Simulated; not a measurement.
# O4S2Sc5Hg, a composed functional: a self-consistent calculation at fixed positions

Program: an electronic-structure code (development build), plane waves with its own PAW datasets. The cell is a stack of two films. It was generated, and needn't be a real material.

## Input

Lengths are in Å, energies in eV and positions fractional. Keys for the starting density, mixing and convergence are left out.

```yaml
crystal:
  lattice:
    - [3.703145, -0.049162, 0.062585]
    - [0.883974, 3.312459, 0.01497]
    - [0.28621, -0.003648, 15.388623]
  atoms:
    - { symbol: O, position: [0.76932, 0.340925, 0.287029] }
    - { symbol: O, position: [0.098413, 0.691545, 0.64504] }
    - { symbol: O, position: [0.748603, 0.357564, 0.544237] }
    - { symbol: O, position: [0.108915, 0.645705, 0.189636] }
    - { symbol: S, position: [0.439949, 0.977558, 0.425365] }
    - { symbol: S, position: [0.453614, 0.005924, 0.043479] }
    - { symbol: Sc, position: [0.776401, 0.333028, 0.159648] }
    - { symbol: Sc, position: [0.090919, 0.661989, 0.529125] }
    - { symbol: Sc, position: [0.757574, 0.34132, 0.679837] }
    - { symbol: Sc, position: [0.090098, 0.682401, 0.31886] }
    - { symbol: Hg, position: [0.099391, 0.927566, 0.815711] }
    - { symbol: Sc, position: [0.620639, 0.398172, 0.91683] }
kpoints:
  mp_grid: { grid: [5, 5, 2], shift: [0.5, 0.0, 0.0] }
magnetization:
  spin_polarized: false
scf:
  occupations: { method: fermi_dirac }
  lower_state_search: "off"
hamiltonian:
  pseudopotentials: { kind: paw }
  xc: { exchange: slater, correlation: vwn5 }
basis:
  ecutwfc: 420
```

## Result

- Free energy: -27947.0766 eV per cell, -2328.9231 eV per atom (its zero depends on the PAW datasets)
- Energy extrapolated to zero smearing: -27947.0313 eV per cell
- Valence electrons: 111
- k-points at the start of the run: 26
- Spin: not polarised

Electrons near each atom are the smooth valence density's integral over a sphere (radii in Å: O 0.95, S 1.32, Sc 1.40, Hg 1.40). The spheres may overlap, only waves up to 11 Å⁻¹ are summed, and the values aren't ionic charges.

| Atom | Electrons |
|---|---|
| O 1 | 5.72 |
| O 2 | 5.77 |
| O 3 | 5.72 |
| O 4 | 5.72 |
| S 5 | 5.47 |
| S 6 | 5.34 |
| Sc 7 | 10.06 |
| Sc 8 | 10.71 |
| Sc 9 | 9.83 |
| Sc 10 | 10.01 |
| Hg 11 | 18.79 |
| Sc 12 | 9.59 |

Long-wave Fourier components of the smooth valence density, as its integral over the cell times exp(-iG·r), in electrons:

| h k l | d, Å | Re | Im |
|---|---|---|---|
| 0 0 1 | 15.382 | -4.79 | 6.99 |
| 0 0 2 | 7.691 | -13.3 | 1.19 |
| 0 0 3 | 5.127 | -13.0 | 11.6 |
| 0 0 4 | 3.845 | -5.06 | -8.62 |
| 1 0 0 | 3.589 | 22.0 | 4.82 |
| 1 0 1 | 3.522 | -5.64 | 6.18 |
| 1 0 -1 | 3.469 | -12.9 | -2.11 |
| 0 1 0 | 3.324 | -10.9 | 3.09 |
| 1 0 2 | 3.296 | -6.78 | -1.53 |
| 0 1 1 | 3.249 | 6.95 | 3.09 |
| 0 1 -1 | 3.249 | 9.54 | -17.9 |
| 1 0 -2 | 3.210 | -27.4 | 2.71 |
| 0 0 5 | 3.076 | -4.17 | 3.12 |
| 0 1 2 | 3.051 | -8.29 | 11.9 |

This state isn't known to be the ground state.
